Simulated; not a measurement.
# Bi2CaIO4, a composed functional: a self-consistent calculation at fixed positions

Program: an electronic-structure code (development build), plane waves with its own PAW datasets. The cell is a known structure type with other elements put in, then strained and with its atoms displaced. It was generated, and needn't be a real material.

## Input

Lengths are in Å, energies in eV and positions fractional. Keys for the starting density, mixing and convergence are left out.

```yaml
crystal:
  lattice:
    - [3.793102, 0.046549, 0.0618]
    - [0.046549, 3.756596, 0.039883]
    - [0.151451, 0.097741, 9.206139]
  atoms:
    - { symbol: Bi, position: [0.504184, 0.493482, 0.741501] }
    - { symbol: Bi, position: [0.499897, 0.500287, 0.259776] }
    - { symbol: Ca, position: [0.000342, 0.000583, 0.001093] }
    - { symbol: I, position: [0.002133, 0.990241, 0.497239] }
    - { symbol: O, position: [0.50417, 0.990211, 0.852089] }
    - { symbol: O, position: [0.010566, 0.507606, 0.85861] }
    - { symbol: O, position: [0.505067, 0.996505, 0.142687] }
    - { symbol: O, position: [0.998235, 0.504875, 0.144282] }
kpoints:
  mp_grid: { grid: [5, 5, 2], shift: [0.5, 0.0, 0.5] }
magnetization:
  spin_polarized: false
scf:
  occupations: { method: fermi_dirac }
  lower_state_search: "off"
hamiltonian:
  pseudopotentials: { kind: paw }
  xc: { exchange: r2scan, correlation: pbesol }
basis:
  ecutwfc: 500
```

## Result

- Free energy: -36496.4746 eV per cell, -4562.0593 eV per atom (its zero depends on the PAW datasets)
- Energy extrapolated to zero smearing: -36496.4294 eV per cell
- Valence electrons: 81
- k-points at the start of the run: 25
- Spin: not polarised

Electrons near each atom are the smooth valence density's integral over a sphere (radii in Å: Bi 1.40, Ca 1.40, I 1.40, O 0.95). The spheres may overlap, only waves up to 11 Å⁻¹ are summed, and the values aren't ionic charges.

| Atom | Electrons |
|---|---|
| Bi 1 | 12.85 |
| Bi 2 | 12.83 |
| Ca 3 | 8.84 |
| I 4 | 15.16 |
| O 5 | 5.77 |
| O 6 | 5.75 |
| O 7 | 5.76 |
| O 8 | 5.75 |

Long-wave Fourier components of the smooth valence density, as its integral over the cell times exp(-iG·r), in electrons:

| h k l | d, Å | Re | Im |
|---|---|---|---|
| 0 0 1 | 9.201 | 6.23 | -0.28 |
| 0 0 2 | 4.601 | -5.92 | 0.48 |
| 1 0 0 | 3.791 | -0.29 | 0.08 |
| 0 1 0 | 3.755 | -0.28 | 1.16 |
| 1 0 1 | 3.546 | -3.65 | -0.29 |
| 0 1 1 | 3.502 | -3.72 | -0.30 |
| 1 0 -1 | 3.466 | -3.68 | 0.53 |
| 0 1 -1 | 3.452 | -3.99 | -0.12 |
| 0 0 3 | 3.067 | -18.4 | -0.89 |
| 1 0 2 | 2.973 | 31.8 | -0.11 |
| 0 1 2 | 2.939 | 30.2 | 0.74 |
| 1 0 -2 | 2.880 | 30.0 | -0.61 |
| 0 1 -2 | 2.880 | 30.2 | 0.67 |
| 1 1 0 | 2.701 | 11.4 | 0.96 |

This state isn't known to be the ground state.
